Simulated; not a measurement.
# PbAuHoCd2Te2, r2SCAN: a self-consistent calculation at fixed positions

Program: an electronic-structure code (development build), plane waves with its own PAW datasets. The cell is a stack of two films. It was generated, and needn't be a real material.

## Input

Lengths are in Å, energies in eV and positions fractional. Keys for the starting density, mixing and convergence are left out.

```yaml
crystal:
  lattice:
    - [4.663959, 0.062057, 0.01426]
    - [-2.278237, 3.916564, 0.021904]
    - [0.03657, 0.085978, 11.352956]
  atoms:
    - { symbol: Pb, position: [0.560372, 0.593184, 0.302937] }
    - { symbol: Au, position: [0.511297, 0.602222, 0.038262] }
    - { symbol: Ho, position: [0.115653, 0.816714, 0.131332] }
    - { symbol: Cd, position: [0.514971, 0.586051, 0.529668] }
    - { symbol: Cd, position: [0.077421, 0.913879, 0.798277] }
    - { symbol: Te, position: [0.201794, 0.994608, 0.552828] }
    - { symbol: Te, position: [0.871, 0.240528, 0.876696] }
kpoints:
  mp_grid: { grid: [5, 5, 2], shift: [0.5, 0.5, 0.5] }
magnetization:
  spin_polarized: false
scf:
  occupations: { method: fermi_dirac }
  lower_state_search: standard
hamiltonian:
  pseudopotentials: { kind: paw }
  xc: r2scan
basis:
  ecutwfc: 500
```

## Result

- Free energy: -66937.1914 eV per cell, -9562.4559 eV per atom (its zero depends on the PAW datasets)
- Energy extrapolated to zero smearing: -66936.9636 eV per cell
- Valence electrons: 126
- k-points at the start of the run: 25
- Spin: not polarised

Electrons near each atom are the smooth valence density's integral over a sphere (radii in Å: Pb 1.40, Au 1.40, Ho 1.40, Cd 1.40, Te 1.40). The spheres may overlap, only waves up to 11 Å⁻¹ are summed, and the values aren't ionic charges.

| Atom | Electrons |
|---|---|
| Pb 1 | 12.13 |
| Au 2 | 17.96 |
| Ho 3 | 18.97 |
| Cd 4 | 19.05 |
| Cd 5 | 18.97 |
| Te 6 | 14.35 |
| Te 7 | 14.32 |

Long-wave Fourier components of the smooth valence density, as its integral over the cell times exp(-iG·r), in electrons:

| h k l | d, Å | Re | Im |
|---|---|---|---|
| 0 0 1 | 11.352 | 10.4 | 5.94 |
| 0 0 2 | 5.676 | 16.9 | -9.68 |
| 1 0 0 | 4.062 | -1.65 | -14.6 |
| 1 -1 0 | 3.968 | 33.9 | -14.7 |
| 0 1 0 | 3.946 | -0.75 | 33.2 |
| 1 0 1 | 3.841 | 18.9 | 25.0 |
| 1 0 -1 | 3.809 | 18.2 | -14.2 |
| 0 0 3 | 3.784 | -32.8 | 2.45 |
| 1 -1 -1 | 3.748 | -15.9 | 4.46 |
| 0 1 1 | 3.745 | 18.5 | 21.7 |
| 1 -1 1 | 3.743 | -12.3 | 0.19 |
| 0 1 -1 | 3.710 | -13.1 | -17.0 |
| 1 0 2 | 3.324 | -47.4 | 6.34 |
| 1 0 -2 | 3.284 | -7.15 | -9.60 |

This state isn't known to be the ground state.
